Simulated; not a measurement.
# Be4V2C4, PBEsol: a self-consistent calculation at fixed positions

Program: an electronic-structure code (development build), plane waves with its own PAW datasets. The cell is a known structure type with other elements put in, at an estimated volume. It was generated, and needn't be a real material.

## Input

Lengths are in Å, energies in eV and positions fractional. Keys for the starting density, mixing and convergence are left out.

```yaml
crystal:
  lattice:
    - [2.712696, 0.0, 0.0]
    - [1.356348, -4.41217, 0.0]
    - [0.0, 0.0, -6.652473]
  atoms:
    - { symbol: Be, position: [0.142, 0.716, 0.931] }
    - { symbol: Be, position: [0.858, 0.284, 0.431] }
    - { symbol: Be, position: [0.858, 0.284, 0.069] }
    - { symbol: Be, position: [0.142, 0.716, 0.569] }
    - { symbol: V, position: [0.406, 0.188, 0.75] }
    - { symbol: V, position: [0.594, 0.812, 0.25] }
    - { symbol: C, position: [0.755, 0.49, 0.75] }
    - { symbol: C, position: [0.245, 0.51, 0.25] }
    - { symbol: C, position: [0.5, 0.0, 0.0] }
    - { symbol: C, position: [0.5, 0.0, 0.5] }
kpoints:
  mp_grid: { grid: [7, 4, 3], shift: [0.5, 0.0, 0.0] }
magnetization:
  spin_polarized: false
scf:
  occupations: { method: fermi_dirac }
  lower_state_search: "off"
hamiltonian:
  pseudopotentials: { kind: paw }
  xc: pbesol
basis:
  ecutwfc: 420
```

## Result

- Free energy: -7115.8404 eV per cell, -711.5840 eV per atom (its zero depends on the PAW datasets)
- Energy extrapolated to zero smearing: -7115.7924 eV per cell
- Valence electrons: 50
- k-points at the start of the run: 30
- Spin: not polarised

Electrons near each atom are the smooth valence density's integral over a sphere (radii in Å: Be 1.31, V 1.40, C 1.06). The spheres may overlap, only waves up to 11 Å⁻¹ are summed, and the values aren't ionic charges.

| Atom | Electrons |
|---|---|
| Be 1 | 2.53 |
| Be 2 | 2.53 |
| Be 3 | 2.53 |
| Be 4 | 2.53 |
| V 5 | 13.81 |
| V 6 | 13.81 |
| C 7 | 3.98 |
| C 8 | 3.98 |
| C 9 | 4.20 |
| C 10 | 4.20 |

Long-wave Fourier components of the smooth valence density, as its integral over the cell times exp(-iG·r), in electrons:

| h k l | d, Å | Re | Im |
|---|---|---|---|
| 0 1 0 | 4.412 | 7.10 | 0.00 |
| 0 1 1 | 3.677 | 16.6 | 0.00 |
| 0 1 -1 | 3.677 | -16.6 | 0.00 |
| 0 0 2 | 3.326 | -16.1 | 0.00 |
| 0 1 2 | 2.656 | 2.55 | 0.00 |
| 0 1 -2 | 2.656 | 2.55 | 0.00 |
| 1 0 0 | 2.593 | -15.5 | 0.00 |
| 1 1 0 | 2.593 | -15.5 | 0.00 |
| 1 0 1 | 2.416 | 4.53 | 0.00 |
| 1 0 -1 | 2.416 | -4.53 | 0.00 |
| 1 1 1 | 2.416 | -4.53 | 0.00 |
| 1 1 -1 | 2.416 | 4.53 | 0.00 |
| 0 2 0 | 2.206 | -3.67 | 0.00 |
| 0 2 1 | 2.094 | 8.17 | 0.00 |

This state isn't known to be the ground state.
